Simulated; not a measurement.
# N4Li3H8, a composed functional: a self-consistent calculation at fixed positions

Program: an electronic-structure code (development build), plane waves with its own PAW datasets. The cell is a crystal's, with a point defect. It was generated, and needn't be a real material.

## Input

Lengths are in Å, energies in eV and positions fractional. Keys for the starting density, mixing and convergence are left out.

```yaml
crystal:
  lattice:
    - [-0.014884, 5.05581, -0.055968]
    - [5.088714, -0.014884, 0.085978]
    - [2.449744, 2.577208, -5.181846]
  atoms:
    - { symbol: "N", position: [0.650079, 0.636533, 0.240931] }
    - { symbol: "N", position: [0.354124, 0.851818, 0.765526] }
    - { symbol: "N", position: [0.13183, 0.158695, 0.241648] }
    - { symbol: "N", position: [0.883285, 0.355731, 0.767848] }
    - { symbol: Li, position: [0.005057, 0.511056, 0.011625] }
    - { symbol: H, position: [0.536915, 0.499517, 0.23121] }
    - { symbol: H, position: [0.521218, 0.759025, 0.774044] }
    - { symbol: H, position: [0.249014, 0.296292, 0.21609] }
    - { symbol: H, position: [0.724876, 0.48934, 0.773306] }
    - { symbol: H, position: [0.623943, 0.567819, 0.394731] }
    - { symbol: H, position: [0.442203, 0.035993, 0.60389] }
    - { symbol: H, position: [0.969266, 0.051594, 0.410293] }
    - { symbol: H, position: [0.980982, 0.376234, 0.583881] }
    - { symbol: Li, position: [0.017476, 0.981946, 0.015844] }
    - { symbol: Li, position: [0.249858, 0.743775, 0.511375] }
kpoints:
  mp_grid: { grid: [4, 4, 4], shift: [0.0, 0.0, 0.5] }
magnetization:
  spin_polarized: false
scf:
  occupations: { method: methfessel_paxton, width: 0.016 }
  lower_state_search: "off"
hamiltonian:
  pseudopotentials: { kind: paw }
  xc:
    exchange: { pbe: { weight: 1.0, kappa: 1.239, mu: 0.2664 } }
    correlation: pbe
total_charge: 1
basis:
  ecutwfc: 420
```

## Result

- Free energy: -2302.3578 eV per cell, -153.4905 eV per atom (its zero depends on the PAW datasets)
- Energy extrapolated to zero smearing: -2302.3578 eV per cell
- Valence electrons: 36
- k-points at the start of the run: 32
- Spin: not polarised

Electrons near each atom are the smooth valence density's integral over a sphere (radii in Å: N 1.02, Li 1.40, H 0.66). The spheres may overlap, only waves up to 11 Å⁻¹ are summed, and the values aren't ionic charges.

| Atom | Electrons |
|---|---|
| N 1 | 5.43 |
| N 2 | 5.21 |
| N 3 | 5.37 |
| N 4 | 5.06 |
| Li 5 | 3.12 |
| H 6 | 1.15 |
| H 7 | 1.04 |
| H 8 | 1.39 |
| H 9 | 0.92 |
| H 10 | 1.38 |
| H 11 | 0.99 |
| H 12 | 1.07 |
| H 13 | 0.99 |
| Li 14 | 2.93 |
| Li 15 | 2.76 |

Long-wave Fourier components of the smooth valence density, as its integral over the cell times exp(-iG·r), in electrons:

| h k l | d, Å | Re | Im |
|---|---|---|---|
| 0 0 1 | 5.194 | 1.99 | -0.37 |
| 0 1 0 | 4.630 | -1.94 | 1.74 |
| 1 0 1 | 4.585 | 4.41 | 1.07 |
| 0 1 1 | 4.509 | -1.77 | -0.56 |
| 1 0 0 | 4.507 | 4.20 | -2.04 |
| 1 -1 0 | 3.595 | -0.67 | 0.81 |
| 1 1 1 | 3.576 | -0.99 | 2.13 |
| 1 -1 1 | 3.012 | 1.21 | -16.9 |
| 1 1 0 | 2.957 | 1.16 | -15.5 |
| 1 1 2 | 2.934 | 3.31 | 15.8 |
| 0 1 -1 | 2.908 | 1.06 | -1.73 |
| 1 -1 -1 | 2.903 | 1.85 | 15.2 |
| 1 0 2 | 2.886 | 3.12 | -2.35 |
| 1 0 -1 | 2.828 | 3.17 | 1.57 |

This state isn't known to be the ground state.
